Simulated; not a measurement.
# Na4O8Cr2, PBE: a self-consistent calculation at fixed positions

Program: an electronic-structure code (development build), plane waves with its own PAW datasets. The cell is strained, with displaced atoms. It was generated, and needn't be a real material.

## Input

Lengths are in Å, energies in eV and positions fractional. Keys for the starting density, mixing and convergence are left out.

```yaml
crystal:
  lattice:
    - [2.901696, 4.718701, 0.029322]
    - [2.868221, -4.697489, 0.038153]
    - [-0.082242, 0.006821, -7.037323]
  atoms:
    - { symbol: Na, position: [0.191618, 0.804908, 0.755232] }
    - { symbol: Na, position: [0.807995, 0.194687, 0.246658] }
    - { symbol: O, position: [0.728008, 0.814241, 0.74833] }
    - { symbol: O, position: [0.264024, 0.190459, 0.247672] }
    - { symbol: O, position: [0.81449, 0.721763, 0.252622] }
    - { symbol: O, position: [0.18524, 0.265191, 0.750208] }
    - { symbol: O, position: [0.250457, 0.748646, 0.443005] }
    - { symbol: O, position: [0.755415, 0.245437, 0.932159] }
    - { symbol: O, position: [0.755428, 0.252862, 0.569609] }
    - { symbol: O, position: [0.259829, 0.760919, 0.06235] }
    - { symbol: Na, position: [0.49895, 0.502894, 0.999193] }
    - { symbol: Na, position: [0.50149, 0.506165, 0.496192] }
    - { symbol: Cr, position: [0.850036, 0.142432, 0.751702] }
    - { symbol: Cr, position: [0.147141, 0.855949, 0.250904] }
kpoints:
  mp_grid: { grid: [4, 4, 3], shift: [0.0, 0.0, 0.5] }
magnetization:
  spin_polarized: false
scf:
  occupations: { method: fermi_dirac }
  lower_state_search: "off"
hamiltonian:
  pseudopotentials: { kind: paw }
  xc: pbe
basis:
  ecutwfc: 420
```

## Result

- Free energy: -17248.0132 eV per cell, -1232.0009 eV per atom (its zero depends on the PAW datasets)
- Energy extrapolated to zero smearing: -17248.0132 eV per cell
- Valence electrons: 112
- k-points at the start of the run: 26
- Spin: not polarised

Electrons near each atom are the smooth valence density's integral over a sphere (radii in Å: Na 1.40, O 0.95, Cr 1.40). The spheres may overlap, only waves up to 11 Å⁻¹ are summed, and the values aren't ionic charges.

| Atom | Electrons |
|---|---|
| Na 1 | 8.33 |
| Na 2 | 8.29 |
| O 3 | 5.75 |
| O 4 | 5.70 |
| O 5 | 5.71 |
| O 6 | 5.70 |
| O 7 | 5.66 |
| O 8 | 5.79 |
| O 9 | 5.74 |
| O 10 | 5.70 |
| Na 11 | 8.36 |
| Na 12 | 8.38 |
| Cr 13 | 17.47 |
| Cr 14 | 16.74 |

Long-wave Fourier components of the smooth valence density, as its integral over the cell times exp(-iG·r), in electrons:

| h k l | d, Å | Re | Im |
|---|---|---|---|
| 0 0 1 | 7.036 | 0.38 | 0.50 |
| 1 0 0 | 4.935 | 6.85 | 0.09 |
| 0 1 0 | 4.903 | 7.09 | 0.37 |
| 1 -1 0 | 4.708 | -5.00 | 0.87 |
| 1 0 -1 | 4.077 | 12.3 | -0.22 |
| 0 1 -1 | 4.063 | -11.0 | -1.20 |
| 1 0 1 | 4.005 | -12.5 | -0.14 |
| 0 1 1 | 3.984 | 12.5 | 0.16 |
| 1 -1 1 | 3.917 | -21.6 | -0.50 |
| 1 -1 -1 | 3.909 | 21.0 | 0.90 |
| 0 0 2 | 3.518 | -26.0 | 0.51 |
| 1 0 -2 | 2.891 | -31.2 | -0.88 |
| 0 1 -2 | 2.887 | -30.0 | 1.46 |
| 1 1 0 | 2.884 | 44.6 | -1.36 |

This state isn't known to be the ground state.
